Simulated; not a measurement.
# CsRb7Cu4Cl8Br8, r2SCAN: a self-consistent calculation at fixed positions

Program: an electronic-structure code (development build), plane waves with its own PAW datasets. The cell is a crystal's, with a point defect. It was generated, and needn't be a real material.

## Input

Lengths are in Å, energies in eV and positions fractional. Keys for the starting density, mixing and convergence are left out.

```yaml
crystal:
  lattice:
    - [7.987798, 11.160319, -0.125603]
    - [8.029415, -3.751238, -0.178762]
    - [0.147838, -0.026645, -7.46715]
  atoms:
    - { symbol: Cs, position: [0.163414, 0.544891, 0.999535] }
    - { symbol: Rb, position: [0.699922, 0.048776, 0.99725] }
    - { symbol: Rb, position: [0.055694, 0.178916, 0.532969] }
    - { symbol: Rb, position: [0.550134, 0.721322, 0.495269] }
    - { symbol: Rb, position: [0.328548, 0.961457, 0.019514] }
    - { symbol: Rb, position: [0.818851, 0.458241, 0.012216] }
    - { symbol: Rb, position: [0.400086, 0.313722, 0.518814] }
    - { symbol: Rb, position: [0.933814, 0.780184, 0.486463] }
    - { symbol: Cu, position: [0.003322, 0.026406, 0.982817] }
    - { symbol: Cu, position: [0.50125, 0.523705, 0.992827] }
    - { symbol: Cu, position: [0.255573, 0.754385, 0.518285] }
    - { symbol: Cu, position: [0.757919, 0.236522, 0.510719] }
    - { symbol: Cl, position: [0.115108, 0.865576, 0.782431] }
    - { symbol: Cl, position: [0.602719, 0.408529, 0.777557] }
    - { symbol: Cl, position: [0.169755, 0.824664, 0.29717] }
    - { symbol: Cl, position: [0.620058, 0.333832, 0.259236] }
    - { symbol: Cl, position: [0.381434, 0.608113, 0.177802] }
    - { symbol: Cl, position: [0.883433, 0.093486, 0.225069] }
    - { symbol: Cl, position: [0.357952, 0.634164, 0.716804] }
    - { symbol: Cl, position: [0.882407, 0.096837, 0.703219] }
    - { symbol: Br, position: [0.07277, 0.264602, 0.960071] }
    - { symbol: Br, position: [0.574644, 0.700633, 0.96547] }
    - { symbol: Br, position: [0.188882, 0.504853, 0.461601] }
    - { symbol: Br, position: [0.689231, 0.011748, 0.495094] }
    - { symbol: Br, position: [0.417786, 0.253899, 0.992957] }
    - { symbol: Br, position: [0.939321, 0.766355, 0.013169] }
    - { symbol: Br, position: [0.328431, 0.995857, 0.48721] }
    - { symbol: Br, position: [0.819394, 0.459905, 0.498051] }
kpoints:
  mp_grid: { grid: [2, 2, 3], shift: [0.0, 0.0, 0.5] }
magnetization:
  spin_polarized: false
scf:
  occupations: { method: fermi_dirac }
  lower_state_search: "off"
hamiltonian:
  pseudopotentials: { kind: paw }
  xc: r2scan
basis:
  ecutwfc: 500
```

## Result

- Free energy: -86205.5175 eV per cell, -3078.7685 eV per atom (its zero depends on the PAW datasets)
- Energy extrapolated to zero smearing: -86205.2729 eV per cell
- Valence electrons: 260
- k-points at the start of the run: 8
- Spin: not polarised

Electrons near each atom are the smooth valence density's integral over a sphere (radii in Å: Cs 1.40, Rb 1.40, Cu 1.40, Cl 1.28, Br 1.40). The spheres may overlap, only waves up to 11 Å⁻¹ are summed, and the values aren't ionic charges.

| Atom | Electrons |
|---|---|
| Cs 1 | 6.74 |
| Rb 2 | 7.44 |
| Rb 3 | 7.48 |
| Rb 4 | 7.45 |
| Rb 5 | 7.47 |
| Rb 6 | 7.45 |
| Rb 7 | 7.47 |
| Rb 8 | 7.45 |
| Cu 9 | 18.20 |
| Cu 10 | 18.94 |
| Cu 11 | 18.73 |
| Cu 12 | 18.38 |
| Cl 13 | 6.23 |
| Cl 14 | 6.23 |
| Cl 15 | 6.35 |
| Cl 16 | 6.17 |
| Cl 17 | 6.27 |
| Cl 18 | 6.23 |
| Cl 19 | 6.29 |
| Cl 20 | 6.26 |
| Br 21 | 6.15 |
| Br 22 | 6.45 |
| Br 23 | 6.11 |
| Br 24 | 6.12 |
| Br 25 | 6.06 |
| Br 26 | 6.11 |
| Br 27 | 6.11 |
| Br 28 | 6.15 |

Long-wave Fourier components of the smooth valence density, as its integral over the cell times exp(-iG·r), in electrons:

| h k l | d, Å | Re | Im |
|---|---|---|---|
| 1 0 0 | 13.492 | 1.24 | -4.07 |
| 0 1 0 | 8.708 | 0.72 | 1.41 |
| 1 1 0 | 8.014 | 96.9 | -1.98 |
| 0 0 1 | 7.462 | 0.48 | 6.95 |
| 1 -1 0 | 6.774 | 0.47 | 10.4 |
| 2 0 0 | 6.746 | -0.29 | 8.69 |
| 1 0 1 | 6.560 | -0.34 | 3.54 |
| 1 0 -1 | 6.501 | -2.79 | -1.11 |
| 2 1 0 | 5.878 | -1.46 | 5.87 |
| 0 1 1 | 5.773 | -5.46 | 0.66 |
| 1 1 1 | 5.575 | 3.65 | 1.14 |
| 0 1 -1 | 5.566 | -7.28 | -1.26 |
| 1 1 -1 | 5.354 | -6.89 | -11.7 |
| 1 -1 -1 | 5.075 | 59.4 | -8.83 |

This state isn't known to be the ground state.
